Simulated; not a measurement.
# PtNb6Sn6, a composed functional: a self-consistent calculation at fixed positions

Program: an electronic-structure code (development build), plane waves with its own PAW datasets. The cell is a known structure type with other elements put in, at an estimated volume. It was generated, and needn't be a real material.

## Input

Lengths are in Å, energies in eV and positions fractional. Keys for the starting density, mixing and convergence are left out.

```yaml
crystal:
  lattice:
    - [2.800222, 4.850125, 0.0]
    - [-2.800222, 4.850125, 0.0]
    - [0.0, 0.0, 9.253523]
  atoms:
    - { symbol: Pt, position: [0.0, 0.0, 0.5] }
    - { symbol: Nb, position: [0.5, 0.5, 0.25074] }
    - { symbol: Nb, position: [0.5, 0.0, 0.25074] }
    - { symbol: Nb, position: [0.0, 0.5, 0.25074] }
    - { symbol: Nb, position: [0.0, 0.5, 0.74926] }
    - { symbol: Nb, position: [0.5, 0.0, 0.74926] }
    - { symbol: Nb, position: [0.5, 0.5, 0.74926] }
    - { symbol: Sn, position: [0.0, 0.0, 0.17046] }
    - { symbol: Sn, position: [0.0, 0.0, 0.82954] }
    - { symbol: Sn, position: [0.6667, 0.6666, 0.0] }
    - { symbol: Sn, position: [0.3334, 0.3333, 0.0] }
    - { symbol: Sn, position: [0.6667, 0.6666, 0.5] }
    - { symbol: Sn, position: [0.3334, 0.3333, 0.5] }
kpoints:
  mp_grid: { grid: [4, 4, 2], shift: [0.0, 0.0, 0.5] }
magnetization:
  spin_polarized: false
scf:
  occupations: { method: gaussian, width: 0.0142 }
  lower_state_search: "off"
hamiltonian:
  pseudopotentials: { kind: paw }
  xc: { exchange: { pbe: 0.42, rpbe: 0.58 }, correlation: pbesol }
basis:
  ecutwfc: 420
```

## Result

- Free energy: -76160.0107 eV per cell, -5858.4624 eV per atom (its zero depends on the PAW datasets)
- Energy extrapolated to zero smearing: -76160.0083 eV per cell
- Valence electrons: 180
- k-points at the start of the run: 7
- Spin: not polarised

Electrons near each atom are the smooth valence density's integral over a sphere (radii in Å: Pt 1.40, Nb 1.40, Sn 1.40). The spheres may overlap, only waves up to 11 Å⁻¹ are summed, and the values aren't ionic charges.

| Atom | Electrons |
|---|---|
| Pt 1 | 16.68 |
| Nb 2 | 11.61 |
| Nb 3 | 11.61 |
| Nb 4 | 11.61 |
| Nb 5 | 11.61 |
| Nb 6 | 11.61 |
| Nb 7 | 11.61 |
| Sn 8 | 12.47 |
| Sn 9 | 12.47 |
| Sn 10 | 12.56 |
| Sn 11 | 12.56 |
| Sn 12 | 12.58 |
| Sn 13 | 12.58 |

Long-wave Fourier components of the smooth valence density, as its integral over the cell times exp(-iG·r), in electrons:

| h k l | d, Å | Re | Im |
|---|---|---|---|
| 0 0 1 | 9.254 | -4.82 | 0.00 |
| 0 1 0 | 4.850 | -5.20 | -0.01 |
| 1 0 0 | 4.850 | -5.20 | 0.01 |
| 1 1 0 | 4.850 | -5.19 | 0.00 |
| 0 0 2 | 4.627 | -12.3 | 0.00 |
| 0 1 1 | 4.296 | -3.88 | 0.00 |
| 0 1 -1 | 4.296 | -3.88 | 0.00 |
| 1 0 1 | 4.296 | -3.88 | 0.00 |
| 1 0 -1 | 4.296 | -3.88 | 0.00 |
| 1 1 1 | 4.296 | -3.88 | 0.00 |
| 1 1 -1 | 4.296 | -3.88 | 0.00 |
| 0 1 2 | 3.348 | -0.21 | -0.01 |
| 0 1 -2 | 3.348 | -0.21 | -0.01 |
| 1 0 2 | 3.348 | -0.21 | 0.01 |

This state isn't known to be the ground state.
